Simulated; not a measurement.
# Li3Te2O4, a composed functional: a self-consistent calculation at fixed positions

Program: an electronic-structure code (development build), plane waves with its own PAW datasets. The cell is a known structure type with other elements put in, then strained and with its atoms displaced. It was generated, and needn't be a real material.

## Input

Lengths are in Å, energies in eV and positions fractional. Keys for the starting density, mixing and convergence are left out.

```yaml
crystal:
  lattice:
    - [0.038331, 3.19071, -0.038275]
    - [5.612768, -1.526738, -0.151822]
    - [-1.396064, 1.662856, -7.048975]
  atoms:
    - { symbol: Li, position: [0.946516, 0.489851, 0.472106] }
    - { symbol: Li, position: [0.347324, 0.581261, 0.880531] }
    - { symbol: Li, position: [0.57124, 0.394996, 0.138196] }
    - { symbol: Te, position: [0.16269, 0.04323, 0.73349] }
    - { symbol: Te, position: [0.892391, 0.95206, 0.244987] }
    - { symbol: O, position: [0.561636, 0.753607, 0.660123] }
    - { symbol: O, position: [0.444816, 0.189595, 0.3458] }
    - { symbol: O, position: [0.29606, 0.679517, 0.140412] }
    - { symbol: O, position: [0.726775, 0.261169, 0.788095] }
kpoints:
  mp_grid: { grid: [4, 2, 2], shift: [0, 0, 0] }
magnetization:
  spin_polarized: false
scf:
  occupations: { method: fermi_dirac }
hamiltonian:
  pseudopotentials: { kind: paw }
  xc: { exchange: pbe, correlation: pbe, exx: { coeff: 0.117 } }
basis:
  ecutwfc: 420
```

## Result

The hybrid ran on the mesh above. Its free energy and density were then corrected to a 6×3×3 mesh, by adding the change that a PBE run showed between the two meshes.

- Free energy: -16845.4815 eV per cell, -1871.7202 eV per atom (its zero depends on the PAW datasets)
- Valence electrons: 65
- k-points at the start of the run: 12
- Spin: not polarised

Electrons near each atom are the smooth valence density's integral over a sphere (radii in Å: Li 1.40, Te 1.40, O 0.95). The spheres may overlap, only waves up to 11 Å⁻¹ are summed, and the values aren't ionic charges.

| Atom | Electrons |
|---|---|
| Li 1 | 2.48 |
| Li 2 | 3.27 |
| Li 3 | 2.88 |
| Te 4 | 14.22 |
| Te 5 | 14.11 |
| O 6 | 5.60 |
| O 7 | 5.68 |
| O 8 | 5.66 |
| O 9 | 5.75 |

Long-wave Fourier components of the smooth valence density, as its integral over the cell times exp(-iG·r), in electrons:

| h k l | d, Å | Re | Im |
|---|---|---|---|
| 0 0 1 | 7.068 | -1.32 | 0.54 |
| 0 1 0 | 5.553 | 18.4 | -0.03 |
| 0 1 -1 | 4.773 | -9.41 | 1.97 |
| 0 1 1 | 4.049 | 1.15 | 2.42 |
| 0 0 2 | 3.534 | -28.0 | -4.62 |
| 0 1 -2 | 3.238 | -32.2 | 2.65 |
| 1 0 0 | 3.033 | 0.77 | -1.94 |
| 1 -1 1 | 3.017 | 1.19 | 1.25 |
| 1 0 1 | 3.002 | 5.09 | -3.87 |
| 1 -1 0 | 2.934 | 8.50 | -1.40 |
| 0 1 2 | 2.778 | -6.75 | 2.57 |
| 0 2 0 | 2.777 | 3.50 | -4.68 |
| 0 2 -1 | 2.746 | -5.83 | 2.63 |
| 1 -1 2 | 2.639 | -5.30 | -0.66 |

This state isn't known to be the ground state.
